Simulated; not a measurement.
# Pd2Si4Hg4, HSE06: a self-consistent calculation at fixed positions

Program: an electronic-structure code (development build), plane waves with its own PAW datasets. The cell is a known structure type with other elements put in, at an estimated volume. It was generated, and needn't be a real material.

## Input

Lengths are in Å, energies in eV and positions fractional. Keys for the starting density, mixing and convergence are left out.

```yaml
crystal:
  lattice:
    - [0.0, 4.208948, 0.0]
    - [5.313465, -2.104474, 0.0]
    - [-0.491659, 2.104474, -8.862218]
  atoms:
    - { symbol: Pd, position: [0.2715, 0.9142, 0.3712] }
    - { symbol: Pd, position: [0.7285, 0.0858, 0.6288] }
    - { symbol: Si, position: [0.3537, 0.2705, 0.5631] }
    - { symbol: Si, position: [0.6463, 0.7295, 0.4369] }
    - { symbol: Si, position: [0.4951, 0.867, 0.8768] }
    - { symbol: Si, position: [0.5049, 0.133, 0.1232] }
    - { symbol: Hg, position: [0.99902, 0.67164, 0.6736] }
    - { symbol: Hg, position: [0.00098, 0.32836, 0.3264] }
    - { symbol: Hg, position: [0.18866, 0.26872, 0.8914] }
    - { symbol: Hg, position: [0.81134, 0.73128, 0.1086] }
kpoints:
  mp_grid: { grid: [3, 2, 1], shift: [0, 0, 0] }
magnetization:
  spin_polarized: false
scf:
  occupations: { method: fermi_dirac }
hamiltonian:
  pseudopotentials: { kind: paw }
  xc: hse06
basis:
  ecutwfc: 420
```

## Result

The hybrid ran on the mesh above. Its free energy and density were then corrected to a 5×4×2 mesh, by adding the change that a PBE run showed between the two meshes.

- Free energy: -71760.8944 eV per cell, -7176.0894 eV per atom (its zero depends on the PAW datasets)
- Valence electrons: 132
- k-points at the start of the run: 4
- Spin: not polarised

Electrons near each atom are the smooth valence density's integral over a sphere (radii in Å: Pd 1.40, Si 1.40, Hg 1.40). The spheres may overlap, only waves up to 11 Å⁻¹ are summed, and the values aren't ionic charges.

| Atom | Electrons |
|---|---|
| Pd 1 | 17.52 |
| Pd 2 | 17.52 |
| Si 3 | 3.33 |
| Si 4 | 3.33 |
| Si 5 | 3.03 |
| Si 6 | 3.03 |
| Hg 7 | 18.56 |
| Hg 8 | 18.56 |
| Hg 9 | 18.52 |
| Hg 10 | 18.52 |

Long-wave Fourier components of the smooth valence density, as its integral over the cell times exp(-iG·r), in electrons:

| h k l | d, Å | Re | Im |
|---|---|---|---|
| 0 0 1 | 8.862 | -13.1 | 0.00 |
| 0 1 0 | 5.305 | 9.40 | 0.00 |
| 0 1 -1 | 4.667 | -16.1 | 0.00 |
| 0 1 1 | 4.445 | -5.33 | 0.00 |
| 0 0 2 | 4.431 | -9.92 | 0.00 |
| 1 0 0 | 3.837 | 31.4 | 0.00 |
| 1 -1 1 | 3.837 | 31.4 | 0.00 |
| 1 0 1 | 3.804 | -4.36 | 0.00 |
| 1 -1 0 | 3.804 | -4.35 | 0.00 |
| 0 1 -2 | 3.498 | -24.2 | 0.00 |
| 0 1 2 | 3.312 | 34.6 | 0.00 |
| 1 0 -1 | 3.293 | -1.11 | 0.00 |
| 1 -1 2 | 3.293 | -1.10 | 0.00 |
| 1 0 2 | 3.232 | 33.1 | 0.00 |

This state isn't known to be the ground state.
